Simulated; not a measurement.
# NaFeO2, a composed functional: a self-consistent calculation at fixed positions

Program: an electronic-structure code (development build), plane waves with its own PAW datasets. The cell is a known structure type with other elements put in, at an estimated volume. It was generated, and needn't be a real material.

## Input

Lengths are in Å, energies in eV and positions fractional. Keys for the starting density, mixing and convergence are left out.

```yaml
crystal:
  lattice:
    - [1.424699, 2.467651, 0.0]
    - [-1.424699, 2.467651, 0.0]
    - [0.0, -1.645101, 5.258999]
  atoms:
    - { symbol: Na, position: [0.0, 0.0, 0.0], spin: 0.0 }
    - { symbol: Fe, position: [0.5, 0.5, 0.5], spin: 4.0 }
    - { symbol: O, position: [0.228, 0.228, 0.684], spin: 0.0 }
    - { symbol: O, position: [0.772, 0.772, 0.316], spin: 0.0 }
kpoints:
  mp_grid: { grid: [7, 7, 4], shift: [0, 0, 0] }
magnetization:
  spin_polarized: true
scf:
  occupations: { method: fermi_dirac }
hamiltonian:
  pseudopotentials: { kind: paw }
  xc: { exchange: pbesol, correlation: pbesol, exx: { coeff: 0.087 } }
basis:
  ecutwfc: 420
```

## Result

- Free energy: -7052.0574 eV per cell, -1763.0143 eV per atom (its zero depends on the PAW datasets)
- Energy extrapolated to zero smearing: -7052.0567 eV per cell
- Valence electrons: 37
- k-points at the start of the run: 60
- Spin: collinear
- Total spin moment of the cell: about 1.0 μB

Electrons near each atom are the smooth valence density's integral over a sphere (radii in Å: Na 1.40, Fe 1.40, O 0.95). The spheres may overlap, only waves up to 11 Å⁻¹ are summed, and the values aren't ionic charges. The spin moments are the program's own, from other spheres that don't overlap.

| Atom | Electrons | Spin moment, μB |
|---|---|---|
| Na 1 | 8.61 | 0.00 |
| Fe 2 | 17.14 | 0.89 |
| O 3 | 5.77 | 0.00 |
| O 4 | 5.77 | 0.00 |

Long-wave Fourier components of the smooth valence density, as its integral over the cell times exp(-iG·r), in electrons:

| h k l | d, Å | Re | Im |
|---|---|---|---|
| 0 0 1 | 5.259 | -10.6 | 0.00 |
| 0 0 2 | 2.630 | 11.2 | 0.00 |
| 0 1 0 | 2.438 | -2.81 | 0.00 |
| 1 0 0 | 2.438 | -2.81 | 0.00 |
| 1 1 -1 | 2.438 | -2.81 | 0.00 |
| 0 1 -1 | 2.355 | 8.51 | 0.00 |
| 1 0 -1 | 2.355 | 8.51 | 0.00 |
| 1 1 0 | 2.355 | 8.51 | 0.00 |
| 0 1 1 | 2.092 | 19.7 | 0.00 |
| 1 0 1 | 2.092 | 19.7 | 0.00 |
| 1 1 -2 | 2.092 | 19.7 | 0.00 |
| 0 1 -2 | 1.944 | 0.65 | 0.00 |
| 1 0 -2 | 1.944 | 0.65 | 0.00 |
| 1 1 1 | 1.944 | 0.65 | 0.00 |

This state isn't known to be the ground state.
